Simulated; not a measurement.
# Pt6Si2Sc2, PBE: a self-consistent calculation at fixed positions

Program: an electronic-structure code (development build), plane waves with its own PAW datasets. The cell is disordered. It was generated, and needn't be a real material.

## Input

Lengths are in Å, energies in eV and positions fractional. Keys for the starting density, mixing and convergence are left out.

```yaml
crystal:
  lattice:
    - [5.825983, 0.238923, 0.900772]
    - [0.348459, 6.03389, -0.166417]
    - [-0.151627, 0.253592, 5.110716]
  atoms:
    - { symbol: Pt, position: [0.471703, 0.487606, 0.998974] }
    - { symbol: Pt, position: [0.094506, 0.956956, 0.381627] }
    - { symbol: Pt, position: [0.718608, 0.097705, 0.712322] }
    - { symbol: Pt, position: [0.343385, 0.862242, 0.762764] }
    - { symbol: Pt, position: [0.468854, 0.15455, 0.33045] }
    - { symbol: Pt, position: [0.791297, 0.812089, 0.122664] }
    - { symbol: Si, position: [0.731117, 0.695102, 0.694336] }
    - { symbol: Si, position: [0.468176, 0.527933, 0.504723] }
    - { symbol: Sc, position: [0.056336, 0.493203, 0.387254] }
    - { symbol: Sc, position: [0.096132, 0.257658, 0.895099] }
kpoints:
  mp_grid: { grid: [3, 3, 4], shift: [0.0, 0.5, 0.5] }
magnetization:
  spin_polarized: false
scf:
  occupations: { method: fermi_dirac }
  lower_state_search: "off"
hamiltonian:
  pseudopotentials: { kind: paw }
  xc: pbe
basis:
  ecutwfc: 420
```

## Result

- Free energy: -80683.6868 eV per cell, -8068.3687 eV per atom (its zero depends on the PAW datasets)
- Energy extrapolated to zero smearing: -80683.5769 eV per cell
- Valence electrons: 138
- k-points at the start of the run: 18
- Spin: not polarised

Electrons near each atom are the smooth valence density's integral over a sphere (radii in Å: Pt 1.40, Si 1.40, Sc 1.40). The spheres may overlap, only waves up to 11 Å⁻¹ are summed, and the values aren't ionic charges.

| Atom | Electrons |
|---|---|
| Pt 1 | 17.15 |
| Pt 2 | 17.03 |
| Pt 3 | 17.05 |
| Pt 4 | 17.14 |
| Pt 5 | 17.06 |
| Pt 6 | 17.00 |
| Si 7 | 4.01 |
| Si 8 | 3.73 |
| Sc 9 | 9.71 |
| Sc 10 | 9.50 |

Long-wave Fourier components of the smooth valence density, as its integral over the cell times exp(-iG·r), in electrons:

| h k l | d, Å | Re | Im |
|---|---|---|---|
| 0 1 0 | 6.020 | 23.9 | 1.12 |
| 1 0 0 | 5.829 | -12.4 | -3.26 |
| 0 0 1 | 5.079 | 1.95 | -1.94 |
| 1 1 0 | 4.393 | 2.85 | 12.0 |
| 1 0 1 | 4.088 | -12.1 | -1.54 |
| 1 -1 0 | 4.009 | 7.72 | -2.06 |
| 0 1 1 | 3.898 | -15.2 | 10.8 |
| 0 1 -1 | 3.865 | -18.3 | 1.94 |
| 1 0 -1 | 3.614 | -9.93 | 16.5 |
| 1 1 1 | 3.500 | 16.8 | 13.2 |
| 1 -1 1 | 3.276 | 1.18 | -7.34 |
| 1 1 -1 | 3.170 | -14.7 | -16.5 |
| 1 -1 -1 | 3.032 | 43.2 | 33.5 |
| 0 2 0 | 3.010 | 10.4 | 5.10 |

This state isn't known to be the ground state.
